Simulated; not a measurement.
# Ta2O7CaLi2, a composed functional: a self-consistent calculation at fixed positions

Program: an electronic-structure code (development build), plane waves with its own PAW datasets. The cell is a known structure type with other elements put in, at an estimated volume. It was generated, and needn't be a real material.

## Input

Lengths are in Å, energies in eV and positions fractional. Keys for the starting density, mixing and convergence are left out.

```yaml
crystal:
  lattice:
    - [0.0, 3.918519, 0.0]
    - [3.918519, 0.0, 0.0]
    - [1.959259, 1.959259, -9.027702]
  atoms:
    - { symbol: Ta, position: [0.38532, 0.38532, 0.22936] }
    - { symbol: Ta, position: [0.61468, 0.61468, 0.77064] }
    - { symbol: O, position: [0.2817, 0.2817, 0.4366] }
    - { symbol: O, position: [0.7183, 0.7183, 0.5634] }
    - { symbol: O, position: [0.6014, 0.1014, 0.7972] }
    - { symbol: O, position: [0.1014, 0.6014, 0.7972] }
    - { symbol: O, position: [0.3986, 0.8986, 0.2028] }
    - { symbol: O, position: [0.8986, 0.3986, 0.2028] }
    - { symbol: Ca, position: [0.0, 0.0, 0.0] }
    - { symbol: O, position: [0.5, 0.5, 0.0] }
    - { symbol: Li, position: [0.75, 0.25, 0.5] }
    - { symbol: Li, position: [0.25, 0.75, 0.5] }
kpoints:
  mp_grid: { grid: [5, 5, 2], shift: [0.5, 0.5, 0.5] }
magnetization:
  spin_polarized: false
scf:
  occupations: { method: fermi_dirac }
  lower_state_search: "off"
hamiltonian:
  pseudopotentials: { kind: paw }
  xc: { exchange: { rpw86: 0.13, slater: 0.87 }, correlation: pbesol }
basis:
  ecutwfc: 420
```

## Result

- Free energy: -25376.9599 eV per cell, -2114.7467 eV per atom (its zero depends on the PAW datasets)
- Energy extrapolated to zero smearing: -25376.9599 eV per cell
- Valence electrons: 84
- k-points at the start of the run: 15
- Spin: not polarised

Electrons near each atom are the smooth valence density's integral over a sphere (radii in Å: Ta 1.40, O 0.95, Ca 1.40, Li 1.40). The spheres may overlap, only waves up to 11 Å⁻¹ are summed, and the values aren't ionic charges.

| Atom | Electrons |
|---|---|
| Ta 1 | 12.14 |
| Ta 2 | 12.14 |
| O 3 | 5.72 |
| O 4 | 5.72 |
| O 5 | 5.75 |
| O 6 | 5.75 |
| O 7 | 5.75 |
| O 8 | 5.75 |
| Ca 9 | 8.37 |
| O 10 | 5.70 |
| Li 11 | 3.32 |
| Li 12 | 3.32 |

Long-wave Fourier components of the smooth valence density, as its integral over the cell times exp(-iG·r), in electrons:

| h k l | d, Å | Re | Im |
|---|---|---|---|
| 0 0 1 | 9.028 | 8.54 | 0.00 |
| 0 0 2 | 4.514 | -10.5 | 0.00 |
| 0 1 0 | 3.829 | -12.6 | 0.00 |
| 0 1 1 | 3.829 | -12.6 | 0.00 |
| 1 0 0 | 3.829 | -12.6 | 0.00 |
| 1 0 1 | 3.829 | -12.6 | 0.00 |
| 0 1 2 | 3.284 | 14.4 | 0.00 |
| 0 1 -1 | 3.284 | 14.4 | 0.00 |
| 1 0 2 | 3.284 | 14.4 | 0.00 |
| 1 0 -1 | 3.284 | 14.4 | 0.00 |
| 0 0 3 | 3.009 | -15.8 | 0.00 |
| 1 -1 0 | 2.771 | 9.18 | 0.00 |
| 1 1 1 | 2.771 | 9.18 | 0.00 |
| 0 1 3 | 2.655 | 3.85 | 0.00 |

This state isn't known to be the ground state.
